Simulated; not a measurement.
# Cl2, PBE: a self-consistent calculation at fixed positions

Program: an electronic-structure code (development build), plane waves with its own PAW datasets. The system is an isolated atom, molecule or cluster in a periodic box.

## Input

Lengths are in Å, energies in eV and positions fractional. Keys for the starting density, mixing and convergence are left out.

```yaml
crystal:
  lattice:
    - [9.779689, 0.0, 0.0]
    - [0.0, 10.43358, 0.0]
    - [0.0, 0.0, 7.757562]
  atoms:
    - { symbol: Cl, position: [0.444407, 0.611639, 0.932137] }
    - { symbol: Cl, position: [0.629027, 0.467492, 0.882757] }
kpoints:
  mp_grid: { grid: [1, 1, 1], shift: [0.0, 0.0, 0.0] }
magnetization:
  spin_polarized: false
scf:
  occupations: { method: fermi_dirac }
  lower_state_search: "off"
hamiltonian:
  pseudopotentials: { kind: paw }
  xc: pbe
basis:
  ecutwfc: 420
```

## Result

- Free energy: -2158.1194 eV per cell, -1079.0597 eV per atom (its zero depends on the PAW datasets)
- Energy extrapolated to zero smearing: -2158.1153 eV per cell
- Valence electrons: 14
- k-points at the start of the run: 1
- Spin: not polarised

Electrons near each atom are the smooth valence density's integral over a sphere (radii in Å: Cl 1.28). The spheres may overlap, only waves up to 11 Å⁻¹ are summed, and the values aren't ionic charges.

| Atom | Electrons |
|---|---|
| Cl 1 | 5.91 |
| Cl 2 | 5.91 |

Long-wave Fourier components of the smooth valence density, as its integral over the cell times exp(-iG·r), in electrons:

| h k l | d, Å | Re | Im |
|---|---|---|---|
| 0 1 0 | 10.434 | -11.5 | 2.92 |
| 1 0 0 | 9.780 | -10.7 | 2.51 |
| 0 0 1 | 7.758 | 10.3 | 6.76 |
| 1 1 0 | 7.135 | 10.7 | -5.58 |
| 1 -1 0 | 7.135 | 6.41 | 0.12 |
| 0 1 1 | 6.225 | -9.14 | -3.16 |
| 0 1 -1 | 6.225 | -7.55 | 8.26 |
| 1 0 1 | 6.078 | -9.95 | -3.64 |
| 1 0 -1 | 6.078 | -5.99 | 6.32 |
| 1 1 1 | 5.252 | 10.8 | 1.11 |
| 1 1 -1 | 5.252 | 5.10 | -9.12 |
| 1 -1 1 | 5.252 | 5.84 | 3.99 |
| 1 -1 -1 | 5.252 | 3.57 | -2.25 |
| 0 2 0 | 5.217 | 6.00 | -3.25 |

This state isn't known to be the ground state.
